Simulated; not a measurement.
# KTe, PBEsol: a self-consistent calculation at fixed positions

Program: an electronic-structure code (development build), plane waves with its own PAW datasets. The cell is a known structure type with other elements put in, at an estimated volume. It was generated, and needn't be a real material.

## Input

Lengths are in Å, energies in eV and positions fractional. Keys for the starting density, mixing and convergence are left out.

```yaml
crystal:
  lattice:
    - [0.0, 3.407215, 3.407215]
    - [3.407215, 0.0, 3.407215]
    - [3.407215, 3.407215, 0.0]
  atoms:
    - { symbol: K, position: [0.0, 0.0, 0.0] }
    - { symbol: Te, position: [0.5, 0.5, 0.5] }
kpoints:
  mp_grid: { grid: [5, 5, 5], shift: [0.0, 0.0, 0.0] }
magnetization:
  spin_polarized: false
scf:
  occupations: { method: gaussian, width: 0.0909 }
  lower_state_search: "off"
hamiltonian:
  pseudopotentials: { kind: paw }
  xc: pbesol
basis:
  ecutwfc: 420
```

## Result

- Free energy: -8418.1833 eV per cell, -4209.0917 eV per atom (its zero depends on the PAW datasets)
- Energy extrapolated to zero smearing: -8418.1693 eV per cell
- Valence electrons: 25
- k-points at the start of the run: 10
- Spin: not polarised

Electrons near each atom are the smooth valence density's integral over a sphere (radii in Å: K 1.40, Te 1.40). The spheres may overlap, only waves up to 11 Å⁻¹ are summed, and the values aren't ionic charges.

| Atom | Electrons |
|---|---|
| K 1 | 7.87 |
| Te 2 | 14.02 |

Long-wave Fourier components of the smooth valence density, as its integral over the cell times exp(-iG·r), in electrons:

| h k l | d, Å | Re | Im |
|---|---|---|---|
| 0 0 1 | 3.934 | -5.31 | 0.00 |
| 0 1 0 | 3.934 | -5.31 | 0.00 |
| 1 0 0 | 3.934 | -5.31 | 0.00 |
| 1 1 1 | 3.934 | -5.31 | 0.00 |
| 0 1 1 | 3.407 | 16.0 | 0.00 |
| 1 0 1 | 3.407 | 16.0 | 0.00 |
| 1 1 0 | 3.407 | 16.0 | 0.00 |
| 0 1 -1 | 2.409 | 11.5 | 0.00 |
| 1 0 -1 | 2.409 | 11.5 | 0.00 |
| 1 1 2 | 2.409 | 11.5 | 0.00 |
| 1 2 1 | 2.409 | 11.5 | 0.00 |
| 1 -1 0 | 2.409 | 11.5 | 0.00 |
| 2 1 1 | 2.409 | 11.5 | 0.00 |
| 0 1 2 | 2.055 | -3.08 | 0.00 |

This state isn't known to be the ground state.
